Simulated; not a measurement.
# Ru2Cr2S8, a composed functional: a self-consistent calculation at fixed positions

Program: an electronic-structure code (development build), plane waves with its own PAW datasets. The cell is a known structure type with other elements put in, at an estimated volume. It was generated, and needn't be a real material.

## Input

Lengths are in Å, energies in eV and positions fractional. Keys for the starting density, mixing and convergence are left out.

```yaml
crystal:
  lattice:
    - [-4.108275, 4.108275, 3.609166]
    - [4.108275, -4.108275, 3.609166]
    - [4.108275, 4.108275, -3.609166]
  atoms:
    - { symbol: Ru, position: [0.0, 0.0, 0.0] }
    - { symbol: Ru, position: [0.75, 0.25, 0.5] }
    - { symbol: Cr, position: [0.5, 0.5, 0.0] }
    - { symbol: Cr, position: [0.25, 0.75, 0.5] }
    - { symbol: S, position: [0.514, 0.332, 0.182] }
    - { symbol: S, position: [0.082, 0.4, 0.318] }
    - { symbol: S, position: [0.15, 0.332, 0.818] }
    - { symbol: S, position: [0.082, 0.764, 0.682] }
    - { symbol: S, position: [0.236, 0.918, 0.318] }
    - { symbol: S, position: [0.668, 0.486, 0.818] }
    - { symbol: S, position: [0.6, 0.918, 0.682] }
    - { symbol: S, position: [0.668, 0.85, 0.182] }
kpoints:
  mp_grid: { grid: [4, 4, 3], shift: [0.0, 0.0, 0.5] }
magnetization:
  spin_polarized: false
scf:
  occupations: { method: fermi_dirac }
  lower_state_search: "off"
hamiltonian:
  pseudopotentials: { kind: paw }
  xc: { exchange: { slater: 0.26, rpw86: 0.74 }, correlation: lyp }
basis:
  ecutwfc: 420
```

## Result

- Free energy: -25679.6904 eV per cell, -2139.9742 eV per atom (its zero depends on the PAW datasets)
- Energy extrapolated to zero smearing: -25679.5025 eV per cell
- Valence electrons: 108
- k-points at the start of the run: 17
- Spin: not polarised

Electrons near each atom are the smooth valence density's integral over a sphere (radii in Å: Ru 1.40, Cr 1.40, S 1.32). The spheres may overlap, only waves up to 11 Å⁻¹ are summed, and the values aren't ionic charges.

| Atom | Electrons |
|---|---|
| Ru 1 | 14.64 |
| Ru 2 | 14.64 |
| Cr 3 | 15.48 |
| Cr 4 | 15.48 |
| S 5 | 5.55 |
| S 6 | 5.55 |
| S 7 | 5.55 |
| S 8 | 5.55 |
| S 9 | 5.55 |
| S 10 | 5.55 |
| S 11 | 5.55 |
| S 12 | 5.55 |

Long-wave Fourier components of the smooth valence density, as its integral over the cell times exp(-iG·r), in electrons:

| h k l | d, Å | Re | Im |
|---|---|---|---|
| 0 1 0 | 5.423 | -0.51 | 0.51 |
| 0 1 -1 | 5.423 | -0.51 | -0.51 |
| 1 0 0 | 5.423 | -0.51 | -0.51 |
| 1 0 -1 | 5.423 | -0.51 | 0.51 |
| 1 -1 1 | 4.108 | 51.2 | 0.00 |
| 1 -1 -1 | 4.108 | 51.2 | 0.00 |
| 0 1 1 | 3.275 | -4.46 | -4.46 |
| 0 1 -2 | 3.275 | -4.46 | 4.46 |
| 1 0 1 | 3.275 | -4.46 | 4.46 |
| 1 0 -2 | 3.275 | -4.46 | -4.46 |
| 1 -2 0 | 3.275 | -4.46 | 4.46 |
| 1 -2 1 | 3.275 | -4.46 | -4.46 |
| 2 -1 0 | 3.275 | -4.46 | 4.46 |
| 2 -1 -1 | 3.275 | -4.46 | -4.46 |

This state isn't known to be the ground state.
